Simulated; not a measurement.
# Ru2Si2Tb, PBE: a self-consistent calculation at fixed positions

Program: an electronic-structure code (development build), plane waves with its own PAW datasets. The cell is a crystal's, with a point defect. It was generated, and needn't be a real material.

## Input

Lengths are in Å, energies in eV and positions fractional. Keys for the starting density, mixing and convergence are left out.

```yaml
crystal:
  lattice:
    - [-0.077257, 4.22548, 0.007786]
    - [4.253178, -0.077257, -0.005028]
    - [2.093751, 2.065144, -4.944294]
  atoms:
    - { symbol: Ru, position: [0.745572, 0.239173, 0.500743] }
    - { symbol: Si, position: [0.245477, 0.752925, 0.50264] }
    - { symbol: Tb, position: [0.995857, 0.999508, 0.994707] }
    - { symbol: Si, position: [0.36949, 0.37226, 0.246727] }
    - { symbol: Ru, position: [0.624214, 0.621004, 0.74806] }
kpoints:
  mp_grid: { grid: [5, 5, 4], shift: [0.5, 0.0, 0.5] }
magnetization:
  spin_polarized: false
scf:
  occupations: { method: fermi_dirac }
  lower_state_search: "off"
hamiltonian:
  pseudopotentials: { kind: paw }
  xc: pbe
basis:
  ecutwfc: 420
```

## Result

- Free energy: -22969.5765 eV per cell, -4593.9153 eV per atom (its zero depends on the PAW datasets)
- Energy extrapolated to zero smearing: -22969.1250 eV per cell
- Valence electrons: 59
- k-points at the start of the run: 50
- Spin: not polarised

Electrons near each atom are the smooth valence density's integral over a sphere (radii in Å: Ru 1.40, Si 1.40, Tb 1.40). The spheres may overlap, only waves up to 11 Å⁻¹ are summed, and the values aren't ionic charges.

| Atom | Electrons |
|---|---|
| Ru 1 | 15.33 |
| Si 2 | 3.55 |
| Tb 3 | 16.83 |
| Si 4 | 3.67 |
| Ru 5 | 15.44 |

Long-wave Fourier components of the smooth valence density, as its integral over the cell times exp(-iG·r), in electrons:

| h k l | d, Å | Re | Im |
|---|---|---|---|
| 0 0 1 | 4.946 | -0.35 | 11.2 |
| 0 1 1 | 3.909 | 3.55 | 3.02 |
| 0 1 0 | 3.902 | 4.76 | -3.06 |
| 1 0 0 | 3.889 | 3.87 | 17.1 |
| 1 0 1 | 3.879 | 4.43 | -16.2 |
| 1 -1 0 | 3.052 | 11.8 | 0.43 |
| 1 1 1 | 2.943 | 11.4 | 0.33 |
| 0 1 2 | 2.608 | 17.5 | -12.1 |
| 1 0 -1 | 2.603 | 17.0 | -2.37 |
| 0 1 -1 | 2.603 | 16.0 | 12.9 |
| 1 -1 -1 | 2.602 | 19.0 | -8.05 |
| 1 0 2 | 2.594 | 16.5 | 3.42 |
| 1 -1 1 | 2.592 | 19.2 | 7.89 |
| 1 1 0 | 2.530 | 18.8 | -6.42 |

This state isn't known to be the ground state.
